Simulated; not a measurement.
# P2K4Be, a composed functional: a self-consistent calculation at fixed positions

Program: an electronic-structure code (development build), plane waves with its own PAW datasets. The cell is strained, with displaced atoms. It was generated, and needn't be a real material.

## Input

Lengths are in Å, energies in eV and positions fractional. Keys for the starting density, mixing and convergence are left out.

```yaml
crystal:
  lattice:
    - [5.598563, -0.138549, -0.123913]
    - [-2.919268, 5.13349, 0.156014]
    - [-0.105774, -3.213318, 8.108071]
  atoms:
    - { symbol: P, position: [0.090002, 0.147457, 0.237699] }
    - { symbol: P, position: [0.926922, 0.846614, 0.761074] }
    - { symbol: K, position: [0.384771, 0.756848, 0.133079] }
    - { symbol: K, position: [0.619185, 0.240828, 0.869492] }
    - { symbol: K, position: [0.203887, 0.406725, 0.638284] }
    - { symbol: K, position: [0.774816, 0.574606, 0.375307] }
    - { symbol: Be, position: [0.022835, 0.020549, 0.007276] }
kpoints:
  mp_grid: { grid: [2, 2, 1], shift: [0, 0, 0] }
magnetization:
  spin_polarized: false
scf:
  occupations: { method: fermi_dirac }
hamiltonian:
  pseudopotentials: { kind: paw }
  xc: { preset: r2scan0, exx: 0.18 }
basis:
  ecutwfc: 500
```

## Result

The hybrid ran on the mesh above. Its free energy and density were then corrected to a 4×4×3 mesh, by adding the change that an r2SCAN run showed between the two meshes.

- Free energy: -7784.3989 eV per cell, -1112.0570 eV per atom (its zero depends on the PAW datasets)
- Valence electrons: 48
- k-points at the start of the run: 4
- Spin: not polarised

Electrons near each atom are the smooth valence density's integral over a sphere (radii in Å: P 1.39, K 1.40, Be 1.31). The spheres may overlap, only waves up to 11 Å⁻¹ are summed, and the values aren't ionic charges.

| Atom | Electrons |
|---|---|
| P 1 | 4.53 |
| P 2 | 4.46 |
| K 3 | 7.83 |
| K 4 | 7.83 |
| K 5 | 7.83 |
| K 6 | 7.84 |
| Be 7 | 2.29 |

Long-wave Fourier components of the smooth valence density, as its integral over the cell times exp(-iG·r), in electrons:

| h k l | d, Å | Re | Im |
|---|---|---|---|
| 0 0 1 | 8.161 | 2.35 | 0.33 |
| 1 -1 0 | 4.948 | 2.56 | -0.29 |
| 0 1 -1 | 4.917 | 1.04 | 0.13 |
| 0 1 0 | 4.736 | -5.53 | -0.74 |
| 1 0 0 | 4.690 | 0.53 | -0.20 |
| 1 -1 1 | 4.534 | -6.94 | 0.09 |
| 1 0 -1 | 4.497 | -6.53 | -1.56 |
| 0 0 2 | 4.080 | -7.52 | -0.06 |
| 1 -1 -1 | 3.982 | -7.41 | 0.66 |
| 0 1 -2 | 3.830 | -7.02 | 0.69 |
| 1 0 1 | 3.740 | -6.66 | 0.38 |
| 0 1 1 | 3.584 | 16.9 | -0.05 |
| 1 0 -2 | 3.461 | 15.9 | 1.89 |
| 1 -1 2 | 3.400 | 15.7 | -0.96 |

This state isn't known to be the ground state.
